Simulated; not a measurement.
# Nb3N3, PBE +U: a self-consistent calculation at fixed positions

Program: an electronic-structure code (development build), plane waves with its own PAW datasets. The cell is a known structure type with other elements put in, at an estimated volume. It was generated, and needn't be a real material.

## Input

Lengths are in Å, energies in eV and positions fractional. Keys for the starting density, mixing and convergence are left out.

```yaml
crystal:
  lattice:
    - [5.16292691, 0.0, 0.0]
    - [-2.58146295, 4.47122796, 0.0]
    - [0.0, 0.0, 2.89247122]
  atoms:
    - { symbol: Nb, position: [0.3333, 0.6667, 0.5] }
    - { symbol: Nb, position: [0.6667, 0.3333, 0.5] }
    - { symbol: Nb, position: [0.0, 0.0, 0.0] }
    - { symbol: "N", position: [0.3928, 0.0, 0.0] }
    - { symbol: "N", position: [0.6072, 0.6072, 0.0] }
    - { symbol: "N", position: [0.0, 0.3928, 0.0] }
kpoints:
  mp_grid: { grid: [4, 4, 6], shift: [0.0, 0.0, 0.0] }
magnetization:
  spin_polarized: false
scf:
  occupations: { method: fermi_dirac }
hamiltonian:
  pseudopotentials: { kind: paw }
  xc: pbe
  hubbard:
    projectors: all-electron-ortho-atomic
    sites:
      - { species: Nb, l: d, u_eff: 3.26 }
      - { species: "N", l: p, u_eff: 0.0 }
    v: [{ species: [Nb, "N"], l: [d, p], v: 0.97, r_cut: 2.434 }]
basis:
  ecutwfc: 420
```

## Result

- Free energy: -14806.9893 eV per cell, -2467.8315 eV per atom (its zero depends on the PAW datasets)
- Energy extrapolated to zero smearing: -14806.9675 eV per cell
- Valence electrons: 54
- k-points at the start of the run: 28
- Spin: not polarised

Electrons near each atom are the smooth valence density's integral over a sphere (radii in Å: Nb 1.40, N 1.02). The spheres may overlap, only waves up to 11 Å⁻¹ are summed, and the values aren't ionic charges.

| Atom | Electrons |
|---|---|
| Nb 1 | 11.87 |
| Nb 2 | 11.87 |
| Nb 3 | 11.80 |
| N 4 | 5.15 |
| N 5 | 5.15 |
| N 6 | 5.15 |

Long-wave Fourier components of the smooth valence density, as its integral over the cell times exp(-iG·r), in electrons:

| h k l | d, Å | Re | Im |
|---|---|---|---|
| 1 0 0 | 4.471 | -2.30 | 0.00 |
| 0 1 0 | 4.471 | -2.30 | 0.00 |
| 1 -1 0 | 4.471 | -2.31 | 0.00 |
| 0 0 1 | 2.893 | 3.30 | 0.00 |
| 1 1 0 | 2.582 | 12.9 | -6.65 |
| 2 -1 0 | 2.582 | 12.9 | 6.65 |
| 1 -2 0 | 2.582 | 12.9 | -6.65 |
| 0 1 1 | 2.429 | 8.66 | 0.00 |
| 0 1 -1 | 2.429 | 8.66 | 0.00 |
| 1 0 1 | 2.429 | 8.66 | 0.00 |
| 1 0 -1 | 2.429 | 8.66 | 0.00 |
| 1 -1 1 | 2.429 | 8.67 | 0.00 |
| 1 -1 -1 | 2.429 | 8.67 | 0.00 |
| 2 0 0 | 2.236 | 3.67 | 0.00 |

This state isn't known to be the ground state.
